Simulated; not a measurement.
# K4P3Na2In2, a composed functional: a self-consistent calculation at fixed positions

Program: an electronic-structure code (development build), plane waves with its own PAW datasets. The cell is a crystal's, with a point defect. It was generated, and needn't be a real material.

## Input

Lengths are in Å, energies in eV and positions fractional. Keys for the starting density, mixing and convergence are left out.

```yaml
crystal:
  lattice:
    - [0.036042, -0.085188, 6.804221]
    - [6.842808, 0.081657, 0.036159]
    - [3.494855, 7.663144, -3.479769]
  atoms:
    - { symbol: K, position: [0.811591, 0.40366, 0.643554] }
    - { symbol: K, position: [0.184493, 0.582991, 0.350296] }
    - { symbol: K, position: [0.647247, 0.064844, 0.342152] }
    - { symbol: K, position: [0.332679, 0.934182, 0.666688] }
    - { symbol: P, position: [0.392333, 0.353979, 0.839321] }
    - { symbol: P, position: [0.909751, 0.848052, 0.84927] }
    - { symbol: P, position: [0.12916, 0.192469, 0.231785] }
    - { symbol: Na, position: [0.274769, 0.015248, 0.989389] }
    - { symbol: Na, position: [0.702643, 0.005683, 0.992962] }
    - { symbol: In, position: [0.685355, 0.499554, 0.999403] }
    - { symbol: In, position: [0.240792, 0.503471, 0.002695] }
kpoints:
  mp_grid: { grid: [3, 3, 3], shift: [0.0, 0.5, 0.5] }
magnetization:
  spin_polarized: false
scf:
  occupations: { method: gaussian, width: 0.1467 }
  lower_state_search: "off"
hamiltonian:
  pseudopotentials: { kind: paw }
  xc: { exchange: { pbe: 0.9, rpbe: 0.1 }, correlation: lda }
basis:
  ecutwfc: 420
```

## Result

- Free energy: -22857.3765 eV per cell, -2077.9433 eV per atom (its zero depends on the PAW datasets)
- Energy extrapolated to zero smearing: -22857.3522 eV per cell
- Valence electrons: 95
- k-points at the start of the run: 14
- Spin: not polarised

Electrons near each atom are the smooth valence density's integral over a sphere (radii in Å: K 1.40, P 1.39, Na 1.40, In 1.40). The spheres may overlap, only waves up to 11 Å⁻¹ are summed, and the values aren't ionic charges.

| Atom | Electrons |
|---|---|
| K 1 | 7.82 |
| K 2 | 7.83 |
| K 3 | 7.85 |
| K 4 | 7.85 |
| P 5 | 4.59 |
| P 6 | 4.33 |
| P 7 | 4.28 |
| Na 8 | 8.40 |
| Na 9 | 8.36 |
| In 10 | 11.50 |
| In 11 | 11.50 |

Long-wave Fourier components of the smooth valence density, as its integral over the cell times exp(-iG·r), in electrons:

| h k l | d, Å | Re | Im |
|---|---|---|---|
| 0 0 1 | 7.576 | 27.9 | 3.72 |
| 0 1 1 | 6.292 | -8.19 | -0.34 |
| 1 0 -1 | 6.265 | -2.91 | 0.86 |
| 0 1 0 | 6.179 | -3.61 | -5.12 |
| 1 0 0 | 6.148 | -6.64 | -5.07 |
| 1 1 0 | 4.850 | -1.75 | 4.75 |
| 1 -1 -1 | 4.797 | 1.14 | -3.09 |
| 1 -1 -2 | 4.118 | 12.8 | -4.00 |
| 0 1 2 | 4.111 | -9.79 | 3.86 |
| 1 0 -2 | 4.105 | -8.17 | 3.90 |
| 1 1 -1 | 4.087 | -13.1 | 1.38 |
| 1 1 1 | 4.083 | 12.2 | 6.01 |
| 0 1 -1 | 4.017 | -1.85 | -0.76 |
| 1 0 1 | 4.007 | -7.61 | -3.25 |

This state isn't known to be the ground state.
